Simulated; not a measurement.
# DyCl2, LDA +U with spin-orbit coupling: a self-consistent calculation at fixed positions

Program: an electronic-structure code (development build), plane waves with its own PAW datasets. The cell is a known structure type with other elements put in, at an estimated volume, with no exact symmetry. It was generated, and needn't be a real material.

## Input

Lengths are in Å, energies in eV and positions fractional. Keys for the starting density, mixing and convergence are left out.

```yaml
crystal:
  lattice:
    - [0.0, 3.33867653, 3.33867653]
    - [3.33867653, 0.0, 3.33867653]
    - [3.33867653, 3.33867653, 0.0]
  atoms:
    - { symbol: Dy, position: [0.998721933, 0.014180194, 0.970991048] }
    - { symbol: Cl, position: [0.270697878, 0.273503268, 0.231812603] }
    - { symbol: Cl, position: [0.74096759, 0.745170744, 0.775709728] }
kpoints:
  mp_grid: { grid: [5, 5, 5], shift: [0.0, 0.0, 0.0] }
magnetization:
  noncollinear: true
  spin_orbit: true
scf:
  occupations: { method: fermi_dirac, width: 0.0186 }
hamiltonian:
  pseudopotentials: { kind: paw_fr }
  xc: lda
  hubbard:
    projectors: all-electron-ortho-atomic
    sites: [{ species: Dy, l: f, u: 7.19, j: 0.64 }]
basis:
  ecutwfc: 420
```

## Result

- Free energy: -12494.4169 eV per cell, -4164.8056 eV per atom (its zero depends on the PAW datasets)
- Energy extrapolated to zero smearing: -12494.4169 eV per cell
- Valence electrons: 34
- k-points at the start of the run: 63
- Spin: spinor wavefunctions, with every site's spin moment under 0.01 μB

Electrons near each atom are the smooth valence density's integral over a sphere (radii in Å: Dy 1.40, Cl 1.28). The spheres may overlap, only waves up to 11 Å⁻¹ are summed, and the values aren't ionic charges.

| Atom | Electrons |
|---|---|
| Dy 1 | 17.94 |
| Cl 2 | 6.25 |
| Cl 3 | 6.26 |

Eigenvalues of the Hubbard occupation matrices (spin and orbital together):

- Dy 1 4f: 0.00 0.00 0.00 0.00 0.99 0.99 0.99 0.99 1.00 1.00 1.00 1.00 1.00 1.00

Long-wave Fourier components of the smooth valence density, as the integral over the cell of the density times exp(-iG·r), in electrons:

| h k l | d, Å | Re | Im |
|---|---|---|---|
| 0 1 0 | 3.855 | 13.9 | -1.27 |
| 1 0 0 | 3.855 | 13.9 | 0.15 |
| 1 1 1 | 3.855 | 15.1 | 1.44 |
| 0 0 1 | 3.855 | 15.9 | 2.65 |
| 1 1 0 | 3.339 | 5.72 | -0.35 |
| 0 1 1 | 3.339 | 5.58 | 1.96 |
| 1 0 1 | 3.339 | 5.38 | 3.11 |
| 1 -1 0 | 2.361 | 15.0 | 1.12 |
| 0 1 -1 | 2.361 | 14.6 | -2.99 |
| 1 0 -1 | 2.361 | 14.8 | -1.89 |
| 1 2 1 | 2.361 | 15.0 | -0.67 |
| 2 1 1 | 2.361 | 14.9 | 0.46 |
| 1 1 2 | 2.361 | 14.6 | 2.32 |
| 0 2 1 | 2.013 | 8.97 | 0.04 |

A later search on this cell and these settings reached a lower state, so the state above isn't the ground state. An open f shell has many self-consistent states, and a run often ends in a higher one.
